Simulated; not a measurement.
# Cu6S4K2, a composed functional: a self-consistent calculation at fixed positions

Program: an electronic-structure code (development build), plane waves with its own PAW datasets. The cell matches entry 7221193 of the Crystallography Open Database, at 0.994 times its volume per atom.

## Input

Lengths are in Å, energies in eV and positions fractional. Keys for the starting density, mixing and convergence are left out.

```yaml
crystal:
  lattice:
    - [0.0, 3.938418, 0.0]
    - [7.372308, -1.969209, 0.0]
    - [3.256292, 0.0, -7.488974]
  atoms:
    - { symbol: Cu, position: [0.0606, 0.1212, 0.5979] }
    - { symbol: Cu, position: [0.9394, 0.8788, 0.4021] }
    - { symbol: S, position: [0.1953, 0.3906, 0.3153] }
    - { symbol: S, position: [0.8047, 0.6094, 0.6847] }
    - { symbol: Cu, position: [0.6884, 0.3768, 0.5735] }
    - { symbol: Cu, position: [0.3116, 0.6232, 0.4265] }
    - { symbol: K, position: [0.1346, 0.2692, 0.9567] }
    - { symbol: K, position: [0.8654, 0.7308, 0.0433] }
    - { symbol: Cu, position: [0.5964, 0.1928, 0.3564] }
    - { symbol: Cu, position: [0.4036, 0.8072, 0.6436] }
    - { symbol: S, position: [0.5204, 0.0408, 0.7605] }
    - { symbol: S, position: [0.4796, 0.9592, 0.2395] }
kpoints:
  mp_grid: { grid: [5, 3, 3], shift: [0.0, 0.5, 0.5] }
magnetization:
  spin_polarized: false
scf:
  occupations: { method: fermi_dirac }
  lower_state_search: "off"
hamiltonian:
  pseudopotentials: { kind: paw }
  xc:
    exchange: { pbe: { weight: 1.0, kappa: 1.062, mu: 0.1299 } }
    correlation: pbe
basis:
  ecutwfc: 420
```

## Result

- Free energy: -46097.4370 eV per cell, -3841.4531 eV per atom (its zero depends on the PAW datasets)
- Energy extrapolated to zero smearing: -46097.4342 eV per cell
- Valence electrons: 156
- k-points at the start of the run: 23
- Spin: not polarised

Electrons near each atom are the smooth valence density's integral over a sphere (radii in Å: Cu 1.40, S 1.32, K 1.40). The spheres may overlap, only waves up to 11 Å⁻¹ are summed, and the values aren't ionic charges.

| Atom | Electrons |
|---|---|
| Cu 1 | 18.73 |
| Cu 2 | 18.73 |
| S 3 | 5.40 |
| S 4 | 5.40 |
| Cu 5 | 18.69 |
| Cu 6 | 18.69 |
| K 7 | 7.87 |
| K 8 | 7.87 |
| Cu 9 | 18.66 |
| Cu 10 | 18.66 |
| S 11 | 5.44 |
| S 12 | 5.44 |

Long-wave Fourier components of the smooth valence density, as its integral over the cell times exp(-iG·r), in electrons:

| h k l | d, Å | Re | Im |
|---|---|---|---|
| 0 0 1 | 7.489 | -72.6 | 0.00 |
| 0 1 0 | 6.761 | 13.1 | 0.00 |
| 0 1 1 | 6.461 | -4.10 | 0.00 |
| 0 1 -1 | 4.246 | -3.98 | 0.00 |
| 0 1 2 | 4.026 | -12.7 | 0.00 |
| 1 0 0 | 3.781 | -5.37 | 0.00 |
| 1 -1 0 | 3.781 | -5.37 | 0.00 |
| 0 0 2 | 3.744 | 20.5 | 0.00 |
| 0 2 1 | 3.680 | -1.65 | 0.00 |
| 1 0 1 | 3.538 | 12.2 | 0.00 |
| 1 -1 -1 | 3.538 | 12.2 | 0.00 |
| 0 2 0 | 3.380 | -24.9 | 0.00 |
| 1 0 -1 | 3.233 | 4.52 | 0.00 |
| 1 -1 1 | 3.233 | 4.52 | 0.00 |

This state isn't known to be the ground state.
